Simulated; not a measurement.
# Se8Pt4, PBE: a self-consistent calculation at fixed positions

Program: an electronic-structure code (development build), plane waves with its own PAW datasets. The cell is strained, with displaced atoms. It was generated, and needn't be a real material.

## Input

Lengths are in Å, energies in eV and positions fractional. Keys for the starting density, mixing and convergence are left out.

```yaml
crystal:
  lattice:
    - [3.744011, -0.038892, -5.096825]
    - [-3.697515, 6.51573, 0.08436]
    - [3.701969, 0.068308, 5.065675]
  atoms:
    - { symbol: Se, position: [0.043701, 0.348358, 0.290706] }
    - { symbol: Se, position: [0.035908, 0.836225, 0.263361] }
    - { symbol: Se, position: [0.534339, 0.322896, 0.783286] }
    - { symbol: Se, position: [0.549249, 0.828594, 0.796314] }
    - { symbol: Se, position: [0.443863, 0.167022, 0.219964] }
    - { symbol: Se, position: [0.44185, 0.663212, 0.187468] }
    - { symbol: Se, position: [0.967092, 0.158362, 0.689759] }
    - { symbol: Se, position: [0.945391, 0.677641, 0.711996] }
    - { symbol: Pt, position: [0.996849, 0.991351, 0.00118] }
    - { symbol: Pt, position: [0.995192, 0.491604, 0.003369] }
    - { symbol: Pt, position: [0.527542, 0.00978, 0.497904] }
    - { symbol: Pt, position: [0.514922, 0.493227, 0.509243] }
kpoints:
  mp_grid: { grid: [4, 3, 4], shift: [0.5, 0.5, 0.0] }
magnetization:
  spin_polarized: false
scf:
  occupations: { method: fermi_dirac }
  lower_state_search: "off"
hamiltonian:
  pseudopotentials: { kind: paw }
  xc: pbe
basis:
  ecutwfc: 420
```

## Result

- Free energy: -93847.6175 eV per cell, -7820.6348 eV per atom (its zero depends on the PAW datasets)
- Energy extrapolated to zero smearing: -93847.5682 eV per cell
- Valence electrons: 200
- k-points at the start of the run: 24
- Spin: not polarised

Electrons near each atom are the smooth valence density's integral over a sphere (radii in Å: Se 1.40, Pt 1.40). The spheres may overlap, only waves up to 11 Å⁻¹ are summed, and the values aren't ionic charges.

| Atom | Electrons |
|---|---|
| Se 1 | 15.13 |
| Se 2 | 15.20 |
| Se 3 | 15.13 |
| Se 4 | 15.07 |
| Se 5 | 15.28 |
| Se 6 | 15.03 |
| Se 7 | 15.07 |
| Se 8 | 15.22 |
| Pt 9 | 17.37 |
| Pt 10 | 17.22 |
| Pt 11 | 17.19 |
| Pt 12 | 17.25 |

Long-wave Fourier components of the smooth valence density, as its integral over the cell times exp(-iG·r), in electrons:

| h k l | d, Å | Re | Im |
|---|---|---|---|
| 0 1 0 | 6.529 | 0.74 | -0.59 |
| 1 -1 0 | 5.487 | 3.99 | -1.33 |
| 0 0 1 | 5.478 | 1.71 | -0.22 |
| 1 0 0 | 5.462 | 1.06 | 2.92 |
| 0 1 -1 | 5.400 | -0.02 | 6.98 |
| 1 0 -1 | 5.080 | 62.5 | -1.79 |
| 1 -1 -1 | 4.051 | -0.39 | -4.72 |
| 1 1 -1 | 3.969 | 0.54 | -2.66 |
| 1 -1 1 | 3.723 | 0.15 | 4.96 |
| 0 1 1 | 3.552 | -1.34 | 7.75 |
| 1 -2 0 | 3.540 | 4.95 | -2.30 |
| 1 1 0 | 3.519 | -1.66 | 4.44 |
| 0 2 -1 | 3.488 | -3.53 | 8.83 |
| 0 2 0 | 3.265 | 1.30 | 2.07 |

This state isn't known to be the ground state.
